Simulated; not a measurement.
# Ba2F4Sr2Sb2, PBE: a self-consistent calculation at fixed positions

Program: an electronic-structure code (development build), plane waves with its own PAW datasets. The cell is a known structure type with other elements put in, then strained and with its atoms displaced. It was generated, and needn't be a real material.

## Input

Lengths are in Å, energies in eV and positions fractional. Keys for the starting density, mixing and convergence are left out.

```yaml
crystal:
  lattice:
    - [6.174265, 0.015972, 0.006977]
    - [3.069665, -6.746186, -0.003553]
    - [-0.006578, -0.00607, -5.839182]
  atoms:
    - { symbol: Ba, position: [0.895895, 0.264084, 0.76161] }
    - { symbol: Ba, position: [0.0911, 0.761741, 0.242109] }
    - { symbol: F, position: [0.296703, 0.008973, 0.977573] }
    - { symbol: F, position: [0.682263, 0.049135, 0.496303] }
    - { symbol: F, position: [0.697477, 0.016156, 0.014892] }
    - { symbol: F, position: [0.30718, 0.976991, 0.534672] }
    - { symbol: Sr, position: [0.250454, 0.484998, 0.775933] }
    - { symbol: Sr, position: [0.733982, 0.500274, 0.26154] }
    - { symbol: Sb, position: [0.598397, 0.859668, 0.749869] }
    - { symbol: Sb, position: [0.452136, 0.121446, 0.245005] }
kpoints:
  mp_grid: { grid: [3, 3, 3], shift: [0.5, 0.0, 0.0] }
magnetization:
  spin_polarized: false
scf:
  occupations: { method: fermi_dirac }
  lower_state_search: "off"
hamiltonian:
  pseudopotentials: { kind: paw }
  xc: pbe
basis:
  ecutwfc: 420
```

## Result

- Free energy: -35186.4568 eV per cell, -3518.6457 eV per atom (its zero depends on the PAW datasets)
- Energy extrapolated to zero smearing: -35186.3480 eV per cell
- Valence electrons: 98
- k-points at the start of the run: 14
- Spin: not polarised

Electrons near each atom are the smooth valence density's integral over a sphere (radii in Å: Ba 1.40, F 0.96, Sr 1.40, Sb 1.40). The spheres may overlap, only waves up to 11 Å⁻¹ are summed, and the values aren't ionic charges.

| Atom | Electrons |
|---|---|
| Ba 1 | 7.45 |
| Ba 2 | 7.41 |
| F 3 | 6.75 |
| F 4 | 6.79 |
| F 5 | 6.82 |
| F 6 | 6.74 |
| Sr 7 | 8.11 |
| Sr 8 | 8.11 |
| Sb 9 | 13.13 |
| Sb 10 | 13.40 |

Long-wave Fourier components of the smooth valence density, as its integral over the cell times exp(-iG·r), in electrons:

| h k l | d, Å | Re | Im |
|---|---|---|---|
| 0 1 0 | 6.754 | 27.3 | -1.71 |
| 0 0 1 | 5.839 | 2.01 | 1.49 |
| 1 0 0 | 5.626 | -20.5 | 3.74 |
| 1 1 0 | 5.604 | -21.3 | 2.19 |
| 0 1 1 | 4.422 | -5.07 | -0.79 |
| 0 1 -1 | 4.413 | 4.98 | -0.13 |
| 1 0 -1 | 4.058 | 1.91 | -2.94 |
| 1 1 -1 | 4.046 | -8.44 | 4.10 |
| 1 0 1 | 4.046 | 0.32 | 0.01 |
| 1 1 1 | 4.041 | 5.47 | -1.17 |
| 1 -1 0 | 3.647 | -20.2 | -0.67 |
| 1 2 0 | 3.629 | -16.7 | 1.37 |
| 0 2 0 | 3.377 | 22.3 | -1.27 |
| 1 -1 -1 | 3.097 | 32.1 | -1.37 |

This state isn't known to be the ground state.
